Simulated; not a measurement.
# Tm3SiMn3Ti2, PBE +U: a self-consistent calculation at fixed positions

Program: an electronic-structure code (development build), plane waves with its own PAW datasets. The cell is a known structure type with other elements put in, at an estimated volume. It was generated, and needn't be a real material.

## Input

Lengths are in Å, energies in eV and positions fractional. Keys for the starting density, mixing and convergence are left out.

```yaml
crystal:
  lattice:
    - [3.34803692, 5.79896586, 0.0]
    - [-3.34803692, 5.79896586, 0.0]
    - [0.0, 0.0, 4.07997949]
  atoms:
    - { symbol: Tm, position: [0.568, 0.432, 0.5], spin: 1.4 }
    - { symbol: Tm, position: [0.432, 0.0, 0.5], spin: 1.4 }
    - { symbol: Tm, position: [0.0, 0.568, 0.5], spin: 1.4 }
    - { symbol: Si, position: [0.0, 0.0, 0.5] }
    - { symbol: Mn, position: [0.242, 0.758, 0.0], spin: 3.15 }
    - { symbol: Mn, position: [0.758, 0.0, 0.0], spin: 3.15 }
    - { symbol: Mn, position: [0.0, 0.242, 0.0], spin: 3.15 }
    - { symbol: Ti, position: [0.3333, 0.3334, 0.0], spin: 0.7 }
    - { symbol: Ti, position: [0.6667, 0.6666, 0.0], spin: 0.7 }
  symmetry: { detect: false, time_reversal: true }
kpoints:
  mp_grid: { grid: [3, 3, 5], shift: [0.0, 0.0, 0.0] }
magnetization:
  spin_polarized: true
scf:
  occupations: { method: fermi_dirac, width: 0.0325 }
hamiltonian:
  pseudopotentials: { kind: paw }
  xc: pbe
  hubbard:
    projectors: all-electron-ortho-atomic
    sites:
      - { species: Mn, l: d, u: 5.06, j: 0.78 }
      - { species: Ti, l: d, u: 6.29, j: 0.65 }
      - { species: Tm, l: f, u: 4.66, j: 0.5 }
basis:
  ecutwfc: 420
```

## Result

- Free energy: -56046.7028 eV per cell, -6227.4114 eV per atom (its zero depends on the PAW datasets)
- Energy extrapolated to zero smearing: -56046.6816 eV per cell
- Valence electrons: 142
- k-points at the start of the run: 23
- Spin: collinear
- Total spin moment of the cell: about 12.6 μB

Electrons near each atom are the smooth valence density's integral over a sphere (radii in Å: Tm 1.40, Si 1.40, Mn 1.40, Ti 1.40). The spheres may overlap, only waves up to 11 Å⁻¹ are summed, and the values aren't ionic charges. The spin moments are the program's own, from other spheres that don't overlap.

| Atom | Electrons | Spin moment, μB |
|---|---|---|
| Tm 1 | 21.11 | 1.51 |
| Tm 2 | 21.11 | 1.52 |
| Tm 3 | 21.11 | 1.51 |
| Si 4 | 3.60 | -0.14 |
| Mn 5 | 14.36 | 4.10 |
| Mn 6 | 14.38 | 4.07 |
| Mn 7 | 14.37 | 4.10 |
| Ti 8 | 11.20 | -1.73 |
| Ti 9 | 11.20 | -1.73 |

Long-wave Fourier components of the smooth valence density, as its integral over the cell times exp(-iG·r), in electrons:

| h k l | d, Å | Re | Im |
|---|---|---|---|
| 0 1 0 | 5.799 | -9.40 | 0.00 |
| 1 0 0 | 5.799 | -9.39 | 0.00 |
| 1 1 0 | 5.799 | -9.38 | 0.00 |
| 0 0 1 | 4.080 | -2.74 | 0.00 |
| 1 -1 0 | 3.348 | -11.8 | -5.57 |
| 1 2 0 | 3.348 | -11.8 | -5.57 |
| 2 1 0 | 3.348 | -11.8 | 5.55 |
| 0 1 1 | 3.337 | 16.3 | 0.00 |
| 0 1 -1 | 3.337 | 16.3 | 0.00 |
| 1 0 1 | 3.337 | 16.3 | 0.01 |
| 1 0 -1 | 3.337 | 16.3 | 0.00 |
| 1 1 1 | 3.337 | 16.3 | 0.01 |
| 1 1 -1 | 3.337 | 16.3 | 0.00 |
| 0 2 0 | 2.900 | 19.5 | 0.00 |

A later search on this cell and these settings reached a lower state, so the state above isn't the ground state. An open f shell has many self-consistent states, and a run often ends in a higher one.
